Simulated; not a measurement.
# PdS2Cr, a composed functional: a self-consistent calculation at fixed positions

Program: an electronic-structure code (development build), plane waves with its own PAW datasets. The cell is a known structure type with other elements put in, then strained and with its atoms displaced. It was generated, and needn't be a real material.

## Input

Lengths are in Å, energies in eV and positions fractional. Keys for the starting density, mixing and convergence are left out.

```yaml
crystal:
  lattice:
    - [1.706931, 3.056753, 0.056281]
    - [-1.748821, 3.080939, 0.013704]
    - [0.097481, -1.966639, 6.465382]
  atoms:
    - { symbol: Pd, position: [0.092794, 0.99162, 0.993255], spin: 1.0 }
    - { symbol: S, position: [0.203524, 0.055762, 0.416759] }
    - { symbol: S, position: [0.271876, 0.255985, 0.746542] }
    - { symbol: Cr, position: [0.843639, 0.877144, 0.550427], spin: -3.0 }
kpoints:
  mp_grid: { grid: [6, 6, 3], shift: [0, 0, 0] }
magnetization:
  spin_polarized: true
scf:
  occupations: { method: fermi_dirac }
hamiltonian:
  pseudopotentials: { kind: paw }
  xc:
    exchange: pbe
    correlation: pbe
    exx: { coeff: 0.233, omega: 0.191 }
basis:
  ecutwfc: 420
```

## Result

- Free energy: -12156.0689 eV per cell, -3039.0172 eV per atom (its zero depends on the PAW datasets)
- Energy extrapolated to zero smearing: -12156.0507 eV per cell
- Valence electrons: 44
- k-points at the start of the run: 56
- Spin: collinear
- Total spin moment of the cell: about -3.4 μB

Electrons near each atom are the smooth valence density's integral over a sphere (radii in Å: Pd 1.40, S 1.32, Cr 1.40). The spheres may overlap, only waves up to 11 Å⁻¹ are summed, and the values aren't ionic charges. The spin moments are the program's own, from other spheres that don't overlap.

| Atom | Electrons | Spin moment, μB |
|---|---|---|
| Pd 1 | 17.18 | -0.10 |
| S 2 | 5.93 | 0.04 |
| S 3 | 5.70 | 0.04 |
| Cr 4 | 14.20 | -2.62 |

Long-wave Fourier components of the smooth valence density, as its integral over the cell times exp(-iG·r), in electrons:

| h k l | d, Å | Re | Im |
|---|---|---|---|
| 0 0 1 | 6.486 | -0.14 | 7.10 |
| 0 0 2 | 3.243 | 18.9 | -2.35 |
| 1 1 -1 | 3.019 | 16.4 | -9.96 |
| 0 1 0 | 2.988 | 20.7 | 3.74 |
| 1 0 0 | 2.972 | 15.2 | -3.53 |
| 1 1 0 | 2.946 | 5.63 | 1.22 |
| 0 1 -1 | 2.901 | 3.10 | -6.02 |
| 1 0 -1 | 2.833 | 4.89 | -12.6 |
| 1 0 1 | 2.588 | 2.64 | -9.37 |
| 1 1 -2 | 2.567 | 2.29 | -1.50 |
| 0 1 1 | 2.559 | 2.50 | -2.99 |
| 1 1 1 | 2.438 | 6.53 | -12.7 |
| 0 1 -2 | 2.402 | 11.4 | 7.53 |
| 1 0 -2 | 2.334 | 6.13 | 2.35 |

This state isn't known to be the ground state.
